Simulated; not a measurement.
# Ba2F2Zn2Si2, a composed functional: a self-consistent calculation at fixed positions

Program: an electronic-structure code (development build), plane waves with its own PAW datasets. The cell is a known structure type with other elements put in, then strained and with its atoms displaced. It was generated, and needn't be a real material.

## Input

Lengths are in Å, energies in eV and positions fractional. Keys for the starting density, mixing and convergence are left out.

```yaml
crystal:
  lattice:
    - [4.028632, 0.016239, -0.050788]
    - [0.016239, 4.026218, -0.004956]
    - [-0.111901, -0.010919, 9.12332]
  atoms:
    - { symbol: Ba, position: [0.746986, 0.72009, 0.348428] }
    - { symbol: Ba, position: [0.291585, 0.252333, 0.634594] }
    - { symbol: F, position: [0.175802, 0.746146, 0.527032] }
    - { symbol: F, position: [0.752031, 0.257447, 0.507397] }
    - { symbol: Zn, position: [0.283338, 0.710171, 0.991739] }
    - { symbol: Zn, position: [0.706544, 0.244057, 0.020269] }
    - { symbol: Si, position: [0.259449, 0.264852, 0.181433] }
    - { symbol: Si, position: [0.722565, 0.724149, 0.835731] }
kpoints:
  mp_grid: { grid: [3, 3, 1], shift: [0, 0, 0] }
magnetization:
  spin_polarized: false
scf:
  occupations: { method: methfessel_paxton, width: 0.0137 }
hamiltonian:
  pseudopotentials: { kind: paw }
  xc:
    exchange: pbe
    correlation: pbe
    exx: { coeff: 0.323, omega: 0.281 }
total_charge: -2
basis:
  ecutwfc: 420
```

## Result

The hybrid ran on the mesh above. Its free energy and density were then corrected to a 5×5×2 mesh, by adding the change that a PBE run showed between the two meshes.

- Free energy: -21421.8021 eV per cell, -2677.7253 eV per atom (its zero depends on the PAW datasets)
- Valence electrons: 68
- k-points at the start of the run: 5
- Spin: not polarised

Electrons near each atom are the smooth valence density's integral over a sphere (radii in Å: Ba 1.40, F 0.96, Zn 1.40, Si 1.40). The spheres may overlap, only waves up to 11 Å⁻¹ are summed, and the values aren't ionic charges.

| Atom | Electrons |
|---|---|
| Ba 1 | 7.65 |
| Ba 2 | 7.74 |
| F 3 | 6.90 |
| F 4 | 6.90 |
| Zn 5 | 11.58 |
| Zn 6 | 11.56 |
| Si 7 | 3.60 |
| Si 8 | 3.58 |

Long-wave Fourier components of the smooth valence density, as its integral over the cell times exp(-iG·r), in electrons:

| h k l | d, Å | Re | Im |
|---|---|---|---|
| 0 0 1 | 9.121 | 1.85 | -0.15 |
| 0 0 2 | 4.561 | 26.4 | -4.17 |
| 1 0 0 | 4.028 | -3.77 | 0.61 |
| 0 1 0 | 4.026 | -4.10 | -0.43 |
| 1 0 -1 | 3.719 | -12.8 | -0.03 |
| 0 1 -1 | 3.686 | -2.88 | 0.13 |
| 0 1 1 | 3.680 | 0.47 | 0.87 |
| 1 0 1 | 3.651 | -0.34 | -0.76 |
| 1 0 -2 | 3.057 | 5.68 | -0.28 |
| 0 0 3 | 3.040 | 10.0 | 3.06 |
| 0 1 -2 | 3.022 | 8.44 | 0.06 |
| 0 1 2 | 3.015 | -11.9 | -1.69 |
| 1 0 2 | 2.982 | -7.69 | 0.25 |
| 1 1 0 | 2.859 | 18.3 | 5.14 |

This state isn't known to be the ground state.
